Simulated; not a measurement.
# Si2S2Hf2, a composed functional: a self-consistent calculation at fixed positions

Program: an electronic-structure code (development build), plane waves with its own PAW datasets. The cell matches entry 1538432 of the Crystallography Open Database, at 1.031 times its volume per atom.

## Input

Lengths are in Å, energies in eV and positions fractional. Keys for the starting density, mixing and convergence are left out.

```yaml
crystal:
  lattice:
    - [3.555491, 0.0, 0.0]
    - [0.0, 3.555491, 0.0]
    - [0.0, 0.0, 8.080662]
  atoms:
    - { symbol: Si, position: [0.0, 0.0, 0.0] }
    - { symbol: Si, position: [0.5, 0.5, 0.0] }
    - { symbol: S, position: [0.0, 0.5, 0.615] }
    - { symbol: S, position: [0.5, 0.0, 0.385] }
    - { symbol: Hf, position: [0.0, 0.5, 0.269] }
    - { symbol: Hf, position: [0.5, 0.0, 0.731] }
kpoints:
  mp_grid: { grid: [3, 3, 2], shift: [0, 0, 0] }
magnetization:
  spin_polarized: false
scf:
  occupations: { method: fermi_dirac }
hamiltonian:
  pseudopotentials: { kind: paw }
  xc: { preset: r2scan0, exx: 0.333 }
basis:
  ecutwfc: 500
```

## Result

The hybrid ran on the mesh above. Its free energy and density were then corrected to a 5×5×3 mesh, by adding the change that an r2SCAN run showed between the two meshes.

- Free energy: -34550.9343 eV per cell, -5758.4891 eV per atom (its zero depends on the PAW datasets)
- Valence electrons: 72
- k-points at the start of the run: 6
- Spin: not polarised

Electrons near each atom are the smooth valence density's integral over a sphere (radii in Å: Si 1.40, S 1.32, Hf 1.40). The spheres may overlap, only waves up to 11 Å⁻¹ are summed, and the values aren't ionic charges.

| Atom | Electrons |
|---|---|
| Si 1 | 3.65 |
| Si 2 | 3.65 |
| S 3 | 5.53 |
| S 4 | 5.53 |
| Hf 5 | 23.90 |
| Hf 6 | 23.90 |

Long-wave Fourier components of the smooth valence density, as its integral over the cell times exp(-iG·r), in electrons:

| h k l | d, Å | Re | Im |
|---|---|---|---|
| 0 0 1 | 8.081 | -7.01 | 0.00 |
| 0 0 2 | 4.040 | -34.5 | 0.00 |
| 0 1 1 | 3.254 | 0.00 | 32.2 |
| 0 1 -1 | 3.254 | 0.00 | -32.2 |
| 1 0 1 | 3.254 | 0.00 | -32.2 |
| 1 0 -1 | 3.254 | 0.00 | 32.2 |
| 0 0 3 | 2.694 | 14.8 | 0.00 |
| 0 1 2 | 2.669 | 0.00 | -3.24 |
| 0 1 -2 | 2.669 | 0.00 | 3.24 |
| 1 0 2 | 2.669 | 0.00 | 3.24 |
| 1 0 -2 | 2.669 | 0.00 | -3.24 |
| 1 1 0 | 2.514 | -32.9 | 0.00 |
| 1 -1 0 | 2.514 | -32.9 | 0.00 |
| 1 1 1 | 2.401 | 6.78 | 0.00 |

This state isn't known to be the ground state.
